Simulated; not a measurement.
# Se4As2S4, a composed functional: a self-consistent calculation at fixed positions

Program: an electronic-structure code (development build), plane waves with its own PAW datasets. The cell is a known structure type with other elements put in, at an estimated volume. It was generated, and needn't be a real material.

## Input

Lengths are in Å, energies in eV and positions fractional. Keys for the starting density, mixing and convergence are left out.

```yaml
crystal:
  lattice:
    - [0.0, 3.95894, 0.0]
    - [5.374918, -1.97947, 0.0]
    - [-0.047159, 1.97947, -11.296469]
  atoms:
    - { symbol: Se, position: [0.9548, 0.7341, 0.8245] }
    - { symbol: Se, position: [0.0452, 0.2659, 0.1755] }
    - { symbol: Se, position: [0.8119, 0.2259, 0.6021] }
    - { symbol: Se, position: [0.1881, 0.7741, 0.3979] }
    - { symbol: As, position: [0.3942, 0.7728, 0.9844] }
    - { symbol: As, position: [0.6058, 0.2272, 0.0156] }
    - { symbol: S, position: [0.2114, 0.1852, 0.7624] }
    - { symbol: S, position: [0.7886, 0.8148, 0.2376] }
    - { symbol: S, position: [0.5937, 0.779, 0.5916] }
    - { symbol: S, position: [0.4063, 0.221, 0.4084] }
kpoints:
  mp_grid: { grid: [3, 2, 1], shift: [0, 0, 0] }
magnetization:
  spin_polarized: false
scf:
  occupations: { method: gaussian, width: 0.0951 }
hamiltonian:
  pseudopotentials: { kind: paw }
  xc:
    exchange: pbe
    correlation: pbe
    exx: { coeff: 0.319, omega: 0.143 }
basis:
  ecutwfc: 420
```

## Result

The hybrid ran on the mesh above. Its free energy and density were then corrected to a 5×4×2 mesh, by adding the change that a PBE run showed between the two meshes.

- Free energy: -35202.0684 eV per cell, -3520.2068 eV per atom (its zero depends on the PAW datasets)
- Valence electrons: 118
- k-points at the start of the run: 4
- Spin: not polarised

Electrons near each atom are the smooth valence density's integral over a sphere (radii in Å: Se 1.40, As 1.40, S 1.32). The spheres may overlap, only waves up to 11 Å⁻¹ are summed, and the values aren't ionic charges.

| Atom | Electrons |
|---|---|
| Se 1 | 14.70 |
| Se 2 | 14.70 |
| Se 3 | 14.60 |
| Se 4 | 14.60 |
| As 5 | 13.71 |
| As 6 | 13.71 |
| S 7 | 5.03 |
| S 8 | 5.03 |
| S 9 | 5.04 |
| S 10 | 5.04 |

Long-wave Fourier components of the smooth valence density, as its integral over the cell times exp(-iG·r), in electrons:

| h k l | d, Å | Re | Im |
|---|---|---|---|
| 0 0 1 | 11.296 | 9.32 | 0.00 |
| 0 0 2 | 5.648 | 11.4 | 0.00 |
| 0 1 0 | 5.375 | 10.4 | 0.00 |
| 0 1 -1 | 4.861 | 5.11 | 0.00 |
| 0 1 1 | 4.846 | -9.24 | 0.00 |
| 0 1 -2 | 3.902 | 43.5 | 0.00 |
| 0 1 2 | 3.886 | -36.5 | 0.00 |
| 0 0 3 | 3.765 | 5.39 | 0.00 |
| 1 0 0 | 3.667 | 10.7 | 0.00 |
| 1 -1 1 | 3.667 | 10.7 | 0.00 |
| 1 0 1 | 3.665 | -22.9 | 0.00 |
| 1 -1 0 | 3.665 | -22.9 | 0.00 |
| 1 0 -1 | 3.334 | 3.72 | 0.00 |
| 1 -1 2 | 3.334 | 3.75 | 0.00 |

This state isn't known to be the ground state.
